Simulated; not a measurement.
# KCd2Pb2, HSE06: a self-consistent calculation at fixed positions

Program: an electronic-structure code (development build), plane waves with its own PAW datasets. The cell is a known structure type with other elements put in, at an estimated volume. It was generated, and needn't be a real material.

## Input

Lengths are in Å, energies in eV and positions fractional. Keys for the starting density, mixing and convergence are left out.

```yaml
crystal:
  lattice:
    - [2.42561, 4.201275, 0.0]
    - [-2.42561, 4.201275, 0.0]
    - [0.0, 0.0, 8.058237]
  atoms:
    - { symbol: K, position: [0.0, 0.0, 0.0] }
    - { symbol: Cd, position: [0.3333, 0.3334, 0.6308] }
    - { symbol: Cd, position: [0.6667, 0.6666, 0.3692] }
    - { symbol: Pb, position: [0.3333, 0.3334, 0.2508] }
    - { symbol: Pb, position: [0.6667, 0.6666, 0.7492] }
kpoints:
  mp_grid: { grid: [3, 3, 1], shift: [0, 0, 0] }
magnetization:
  spin_polarized: false
scf:
  occupations: { method: fermi_dirac, width: 0.0113 }
hamiltonian:
  pseudopotentials: { kind: paw }
  xc: hse06
basis:
  ecutwfc: 420
```

## Result

The hybrid ran on the mesh above. Its free energy and density were then corrected to a 4×4×3 mesh, by adding the change that a PBE run showed between the two meshes.

- Free energy: -41874.5612 eV per cell, -8374.9122 eV per atom (its zero depends on the PAW datasets)
- Valence electrons: 77
- k-points at the start of the run: 4
- Spin: not polarised

Electrons near each atom are the smooth valence density's integral over a sphere (radii in Å: K 1.40, Cd 1.40, Pb 1.40). The spheres may overlap, only waves up to 11 Å⁻¹ are summed, and the values aren't ionic charges.

| Atom | Electrons |
|---|---|
| K 1 | 7.87 |
| Cd 2 | 18.68 |
| Cd 3 | 18.68 |
| Pb 4 | 12.05 |
| Pb 5 | 12.05 |

Long-wave Fourier components of the smooth valence density, as its integral over the cell times exp(-iG·r), in electrons:

| h k l | d, Å | Re | Im |
|---|---|---|---|
| 0 0 1 | 8.058 | -17.6 | 0.00 |
| 0 1 0 | 4.201 | -19.6 | 0.00 |
| 1 0 0 | 4.201 | -19.5 | 0.00 |
| 1 1 0 | 4.201 | -19.5 | 0.00 |
| 0 0 2 | 4.029 | -15.3 | 0.00 |
| 0 1 1 | 3.725 | 19.9 | 0.00 |
| 0 1 -1 | 3.725 | 12.7 | 0.00 |
| 1 0 1 | 3.725 | 19.9 | 0.00 |
| 1 0 -1 | 3.725 | 12.7 | 0.00 |
| 1 1 1 | 3.725 | 12.7 | 0.00 |
| 1 1 -1 | 3.725 | 19.9 | 0.00 |
| 0 1 2 | 2.908 | -9.55 | 0.00 |
| 0 1 -2 | 2.908 | 35.6 | 0.00 |
| 1 0 2 | 2.908 | -9.49 | 0.00 |

This state isn't known to be the ground state.
